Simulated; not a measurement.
# Cu2F4, PBE +U: a self-consistent calculation at fixed positions

Program: an electronic-structure code (development build), plane waves with its own PAW datasets. The cell is a known structure type with other elements put in, at an estimated volume. It was generated, and needn't be a real material.

## Input

Lengths are in Å, energies in eV and positions fractional. Keys for the starting density, mixing and convergence are left out.

```yaml
crystal:
  lattice:
    - [4.69479886, 0.0, 0.0]
    - [0.0, 4.69479886, 0.0]
    - [0.0, 0.0, 3.0861339]
  atoms:
    - { symbol: Cu, position: [0.0, 0.0, 0.0], spin: 1.0 }
    - { symbol: Cu, position: [0.5, 0.5, 0.5], spin: 1.0 }
    - { symbol: F, position: [0.304, 0.304, 0.0] }
    - { symbol: F, position: [0.696, 0.696, 0.0] }
    - { symbol: F, position: [0.804, 0.196, 0.5] }
    - { symbol: F, position: [0.196, 0.804, 0.5] }
kpoints:
  mp_grid: { grid: [4, 4, 6], shift: [0.0, 0.0, 0.5] }
magnetization:
  spin_polarized: true
scf:
  occupations: { method: gaussian, width: 0.075 }
hamiltonian:
  pseudopotentials: { kind: paw }
  xc: pbe
  hubbard:
    projectors: all-electron-ortho-atomic
    sites: [{ species: Cu, l: d, u_eff: 2.11 }]
basis:
  ecutwfc: 420
```

## Result

- Free energy: -16480.6213 eV per cell, -2746.7702 eV per atom (its zero depends on the PAW datasets)
- Energy extrapolated to zero smearing: -16480.6195 eV per cell
- Valence electrons: 66
- k-points at the start of the run: 18
- Spin: collinear
- Total spin moment of the cell: about 2.0 μB

Electrons near each atom are the smooth valence density's integral over a sphere (radii in Å: Cu 1.40, F 0.96). The spheres may overlap, only waves up to 11 Å⁻¹ are summed, and the values aren't ionic charges. The spin moments are the program's own, from other spheres that don't overlap.

| Atom | Electrons | Spin moment, μB |
|---|---|---|
| Cu 1 | 18.77 | 0.72 |
| Cu 2 | 18.77 | 0.72 |
| F 3 | 6.71 | 0.14 |
| F 4 | 6.71 | 0.14 |
| F 5 | 6.71 | 0.14 |
| F 6 | 6.71 | 0.14 |

Long-wave Fourier components of the smooth valence density, as its integral over the cell times exp(-iG·r), in electrons:

| h k l | d, Å | Re | Im |
|---|---|---|---|
| 1 1 0 | 3.320 | 32.4 | 0.00 |
| 1 -1 0 | 3.320 | 32.4 | 0.00 |
| 0 1 1 | 2.579 | 20.2 | 0.00 |
| 0 1 -1 | 2.579 | 20.2 | 0.00 |
| 1 0 1 | 2.579 | 20.2 | 0.00 |
| 1 0 -1 | 2.579 | 20.2 | 0.00 |
| 0 2 0 | 2.347 | 11.1 | 0.00 |
| 2 0 0 | 2.347 | 11.1 | 0.00 |
| 1 1 1 | 2.260 | -16.0 | 0.00 |
| 1 1 -1 | 2.260 | -16.0 | 0.00 |
| 1 -1 1 | 2.260 | 16.0 | 0.00 |
| 1 -1 -1 | 2.260 | 16.0 | 0.00 |
| 1 2 0 | 2.100 | 9.87 | 0.00 |
| 1 -2 0 | 2.100 | -9.87 | 0.00 |

This state isn't known to be the ground state.
